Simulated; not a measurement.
# Ag2MnBi3S6, r2SCAN: a self-consistent calculation at fixed positions

Program: an electronic-structure code (development build), plane waves with its own PAW datasets. The cell is a crystal's, with a point defect. It was generated, and needn't be a real material.

## Input

Lengths are in Å, energies in eV and positions fractional. Keys for the starting density, mixing and convergence are left out.

```yaml
crystal:
  lattice:
    - [2.059806, 3.628546, 0.002293]
    - [-2.023125, 3.607368, 0.002964]
    - [-0.00314, 0.014215, 19.19526]
  atoms:
    - { symbol: Ag, position: [0.065558, 0.982594, 0.009301] }
    - { symbol: Ag, position: [0.338799, 0.349064, 0.670949] }
    - { symbol: Mn, position: [0.687733, 0.680662, 0.31206] }
    - { symbol: Bi, position: [0.045461, 0.999887, 0.490202] }
    - { symbol: Bi, position: [0.358938, 0.311305, 0.159953] }
    - { symbol: Bi, position: [0.644862, 0.760063, 0.848826] }
    - { symbol: S, position: [0.050664, 0.043008, 0.268955] }
    - { symbol: S, position: [0.009723, 0.972597, 0.756078] }
    - { symbol: S, position: [0.387038, 0.239903, 0.950036] }
    - { symbol: S, position: [0.664052, 0.700342, 0.066225] }
    - { symbol: S, position: [0.272815, 0.318448, 0.411541] }
    - { symbol: S, position: [0.561317, 0.685681, 0.604525] }
kpoints:
  mp_grid: { grid: [5, 5, 1], shift: [0.0, 0.0, 0.5] }
magnetization:
  spin_polarized: false
scf:
  occupations: { method: fermi_dirac }
  lower_state_search: "off"
hamiltonian:
  pseudopotentials: { kind: paw }
  xc: r2scan
total_charge: 1
basis:
  ecutwfc: 500
```

## Result

- Free energy: -61787.5813 eV per cell, -5148.9651 eV per atom (its zero depends on the PAW datasets)
- Energy extrapolated to zero smearing: -61787.4846 eV per cell
- Valence electrons: 133
- k-points at the start of the run: 13
- Spin: not polarised

Electrons near each atom are the smooth valence density's integral over a sphere (radii in Å: Ag 1.40, Mn 1.40, Bi 1.40, S 1.32). The spheres may overlap, only waves up to 11 Å⁻¹ are summed, and the values aren't ionic charges.

| Atom | Electrons |
|---|---|
| Ag 1 | 18.11 |
| Ag 2 | 17.90 |
| Mn 3 | 13.97 |
| Bi 4 | 12.58 |
| Bi 5 | 12.50 |
| Bi 6 | 12.56 |
| S 7 | 5.25 |
| S 8 | 5.13 |
| S 9 | 5.32 |
| S 10 | 5.23 |
| S 11 | 5.25 |
| S 12 | 5.15 |

Long-wave Fourier components of the smooth valence density, as its integral over the cell times exp(-iG·r), in electrons:

| h k l | d, Å | Re | Im |
|---|---|---|---|
| 0 0 1 | 19.195 | 6.76 | 0.34 |
| 0 0 2 | 9.598 | 2.44 | -4.51 |
| 0 0 3 | 6.398 | 17.8 | -0.60 |
| 0 0 4 | 4.799 | 6.77 | 1.14 |
| 0 0 5 | 3.839 | -7.80 | -15.6 |
| 1 1 0 | 3.618 | -4.01 | -2.38 |
| 1 0 0 | 3.571 | -2.76 | -12.1 |
| 1 1 1 | 3.556 | -8.37 | -1.12 |
| 1 1 -1 | 3.554 | 10.8 | -3.05 |
| 0 1 0 | 3.540 | 10.2 | 0.57 |
| 1 0 1 | 3.511 | 7.90 | -3.55 |
| 1 0 -1 | 3.511 | -4.80 | 6.50 |
| 0 1 1 | 3.482 | 12.7 | 3.44 |
| 0 1 -1 | 3.481 | 7.61 | 4.13 |

This state isn't known to be the ground state.
